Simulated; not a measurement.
# AgMg2Hf, r2SCAN with spin-orbit coupling: a self-consistent calculation at fixed positions

Program: an electronic-structure code (development build), plane waves with its own PAW datasets. The cell is a known structure type with other elements put in, then strained and with its atoms displaced. It was generated, and needn't be a real material.

## Input

Lengths are in Å, energies in eV and positions fractional. Keys for the starting density, mixing and convergence are left out.

```yaml
crystal:
  lattice:
    - [-0.065865, 3.355348, 3.384186]
    - [3.393303, -0.052553, 3.370874]
    - [3.342219, 3.290953, -0.00147]
  atoms:
    - { symbol: Ag, position: [0.024581, 0.024225, 0.030715] }
    - { symbol: Mg, position: [0.237552, 0.207215, 0.348649] }
    - { symbol: Mg, position: [0.810221, 0.786309, 0.610271] }
    - { symbol: Hf, position: [0.501789, 0.450475, 0.563159] }
kpoints:
  mp_grid: { grid: [5, 5, 5], shift: [0.5, 0.5, 0.0] }
magnetization:
  noncollinear: true
  spin_orbit: true
scf:
  occupations: { method: fermi_dirac }
hamiltonian:
  pseudopotentials: { kind: paw_fr }
  xc: r2scan
basis:
  ecutwfc: 500
```

## Result

- Free energy: -27153.9930 eV per cell, -6788.4982 eV per atom (its zero depends on the PAW datasets)
- Energy extrapolated to zero smearing: -27153.9488 eV per cell
- Valence electrons: 65
- k-points at the start of the run: 63
- Spin: spinor wavefunctions, with every site's spin moment under 0.01 μB

Electrons near each atom are the smooth valence density's integral over a sphere (radii in Å: Ag 1.40, Mg 1.40, Hf 1.40). The spheres may overlap, only waves up to 11 Å⁻¹ are summed, and the values aren't ionic charges.

| Atom | Electrons |
|---|---|
| Ag 1 | 18.23 |
| Mg 2 | 9.24 |
| Mg 3 | 9.45 |
| Hf 4 | 23.92 |

Long-wave Fourier components of the smooth valence density, as its integral over the cell times exp(-iG·r), in electrons:

| h k l | d, Å | Re | Im |
|---|---|---|---|
| 1 0 0 | 3.953 | -1.87 | -2.61 |
| 0 1 0 | 3.933 | -0.52 | -8.34 |
| 0 0 1 | 3.854 | -14.6 | 3.48 |
| 1 1 1 | 3.852 | -2.64 | -5.14 |
| 0 1 1 | 3.399 | 18.5 | -8.19 |
| 1 1 0 | 3.378 | 17.6 | 3.11 |
| 1 0 1 | 3.348 | 16.8 | -11.7 |
| 1 -1 0 | 2.428 | 37.0 | -6.85 |
| 1 0 -1 | 2.401 | 30.7 | 4.00 |
| 1 2 1 | 2.391 | 34.9 | -2.91 |
| 2 1 1 | 2.382 | 34.9 | -9.68 |
| 0 1 -1 | 2.374 | 28.0 | 9.17 |
| 1 1 2 | 2.345 | 26.8 | -12.4 |
| 1 -1 -1 | 2.069 | -11.6 | 3.02 |

This state isn't known to be the ground state.
